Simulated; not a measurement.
# NdN, PBE: a self-consistent calculation at fixed positions

Program: an electronic-structure code (development build), plane waves with its own PAW datasets. The cell is a known structure type with other elements put in, then strained and with its atoms displaced. It was generated, and needn't be a real material.

## Input

Lengths are in Å, energies in eV and positions fractional. Keys for the starting density, mixing and convergence are left out.

```yaml
crystal:
  lattice:
    - [-0.020938, 2.454497, 2.502683]
    - [2.498772, -0.019382, 2.501128]
    - [2.480908, 2.435078, -0.001518]
  atoms:
    - { symbol: Nd, position: [0.037603, 0.032577, 0.939839] }
    - { symbol: "N", position: [0.460888, 0.550306, 0.504216] }
kpoints:
  mp_grid: { grid: [6, 6, 6], shift: [0.0, 0.5, 0.0] }
magnetization:
  spin_polarized: false
scf:
  occupations: { method: fermi_dirac }
  lower_state_search: "off"
hamiltonian:
  pseudopotentials: { kind: paw }
  xc: pbe
basis:
  ecutwfc: 420
```

## Result

- Free energy: -7716.3531 eV per cell, -3858.1765 eV per atom (its zero depends on the PAW datasets)
- Energy extrapolated to zero smearing: -7716.1278 eV per cell
- Valence electrons: 19
- k-points at the start of the run: 108
- Spin: not polarised

Electrons near each atom are the smooth valence density's integral over a sphere (radii in Å: Nd 1.40, N 1.02). The spheres may overlap, only waves up to 11 Å⁻¹ are summed, and the values aren't ionic charges.

| Atom | Electrons |
|---|---|
| Nd 1 | 11.73 |
| N 2 | 4.82 |

Long-wave Fourier components of the smooth valence density, as its integral over the cell times exp(-iG·r), in electrons:

| h k l | d, Å | Re | Im |
|---|---|---|---|
| 1 0 0 | 2.886 | 2.78 | -2.28 |
| 0 1 0 | 2.884 | 2.88 | -0.21 |
| 0 0 1 | 2.856 | 2.36 | 2.36 |
| 1 1 1 | 2.854 | 2.79 | -0.06 |
| 1 1 0 | 2.503 | 7.42 | -2.31 |
| 0 1 1 | 2.500 | 7.64 | -0.15 |
| 1 0 1 | 2.454 | 7.53 | 1.30 |
| 1 0 -1 | 1.770 | 3.24 | -0.77 |
| 1 2 1 | 1.768 | 3.45 | -1.18 |
| 1 -1 0 | 1.765 | 3.41 | 0.78 |
| 2 1 1 | 1.752 | 3.46 | -0.36 |
| 0 1 -1 | 1.752 | 3.17 | -1.55 |
| 1 1 2 | 1.738 | 3.36 | 0.42 |
| 1 -1 -1 | 1.512 | 0.12 | -0.99 |

This state isn't known to be the ground state.
